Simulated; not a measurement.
# Cu4S8Tm4, PBE: a self-consistent calculation at fixed positions

Program: an electronic-structure code (development build), plane waves with its own PAW datasets. The cell matches entry 7221519 of the Crystallography Open Database, at 0.977 times its volume per atom.

## Input

Lengths are in Å, energies in eV and positions fractional. Keys for the starting density, mixing and convergence are left out.

```yaml
crystal:
  lattice:
    - [13.156011, 0.0, 0.0]
    - [0.0, 3.907814, 0.0]
    - [0.0, 0.0, 6.205424]
  atoms:
    - { symbol: Cu, position: [0.4456, 0.25, 0.3921] }
    - { symbol: Cu, position: [0.0544, 0.75, 0.8921] }
    - { symbol: Cu, position: [0.9456, 0.25, 0.1079] }
    - { symbol: Cu, position: [0.5544, 0.75, 0.6079] }
    - { symbol: S, position: [0.4611, 0.25, 0.7607] }
    - { symbol: S, position: [0.0389, 0.75, 0.2607] }
    - { symbol: S, position: [0.9611, 0.25, 0.7393] }
    - { symbol: S, position: [0.5389, 0.75, 0.2393] }
    - { symbol: S, position: [0.2917, 0.25, 0.2287] }
    - { symbol: S, position: [0.2083, 0.75, 0.7287] }
    - { symbol: S, position: [0.7917, 0.25, 0.2713] }
    - { symbol: S, position: [0.7083, 0.75, 0.7713] }
    - { symbol: Tm, position: [0.13466, 0.25, 0.49373] }
    - { symbol: Tm, position: [0.36534, 0.75, 0.99373] }
    - { symbol: Tm, position: [0.63466, 0.25, 0.00627] }
    - { symbol: Tm, position: [0.86534, 0.75, 0.50627] }
kpoints:
  mp_grid: { grid: [2, 5, 3], shift: [0.5, 0.0, 0.0] }
magnetization:
  spin_polarized: false
scf:
  occupations: { method: fermi_dirac }
  lower_state_search: "off"
hamiltonian:
  pseudopotentials: { kind: paw }
  xc: pbe
basis:
  ecutwfc: 420
```

## Result

- Free energy: -85381.9329 eV per cell, -5336.3708 eV per atom (its zero depends on the PAW datasets)
- Energy extrapolated to zero smearing: -85381.1276 eV per cell
- Valence electrons: 216
- k-points at the start of the run: 6
- Spin: not polarised

Electrons near each atom are the smooth valence density's integral over a sphere (radii in Å: Cu 1.40, S 1.32, Tm 1.40). The spheres may overlap, only waves up to 11 Å⁻¹ are summed, and the values aren't ionic charges.

| Atom | Electrons |
|---|---|
| Cu 1 | 18.60 |
| Cu 2 | 18.60 |
| Cu 3 | 18.60 |
| Cu 4 | 18.60 |
| S 5 | 5.46 |
| S 6 | 5.46 |
| S 7 | 5.46 |
| S 8 | 5.46 |
| S 9 | 5.48 |
| S 10 | 5.48 |
| S 11 | 5.48 |
| S 12 | 5.48 |
| Tm 13 | 20.93 |
| Tm 14 | 20.93 |
| Tm 15 | 20.93 |
| Tm 16 | 20.93 |

Long-wave Fourier components of the smooth valence density, as the integral over the cell of the density times exp(-iG·r), in electrons:

| h k l | d, Å | Re | Im |
|---|---|---|---|
| 2 0 0 | 6.578 | 45.2 | 0.00 |
| 1 0 1 | 5.612 | -4.06 | 0.00 |
| 1 0 -1 | 5.612 | -4.06 | 0.00 |
| 2 0 1 | 4.514 | 24.1 | 0.00 |
| 2 0 -1 | 4.514 | -24.1 | 0.00 |
| 3 0 1 | 3.581 | 82.3 | 0.00 |
| 3 0 -1 | 3.581 | 82.3 | 0.00 |
| 2 1 0 | 3.360 | -15.6 | 0.00 |
| 2 -1 0 | 3.360 | 15.6 | 0.00 |
| 0 1 1 | 3.307 | -40.5 | 0.00 |
| 0 1 -1 | 3.307 | 40.5 | 0.00 |
| 4 0 0 | 3.289 | -39.1 | 0.00 |
| 1 1 1 | 3.207 | 62.7 | 0.00 |
| 1 1 -1 | 3.207 | 62.7 | 0.00 |

This state isn't known to be the ground state. Spin polarisation was switched off, and a magnetic state may lie much lower.
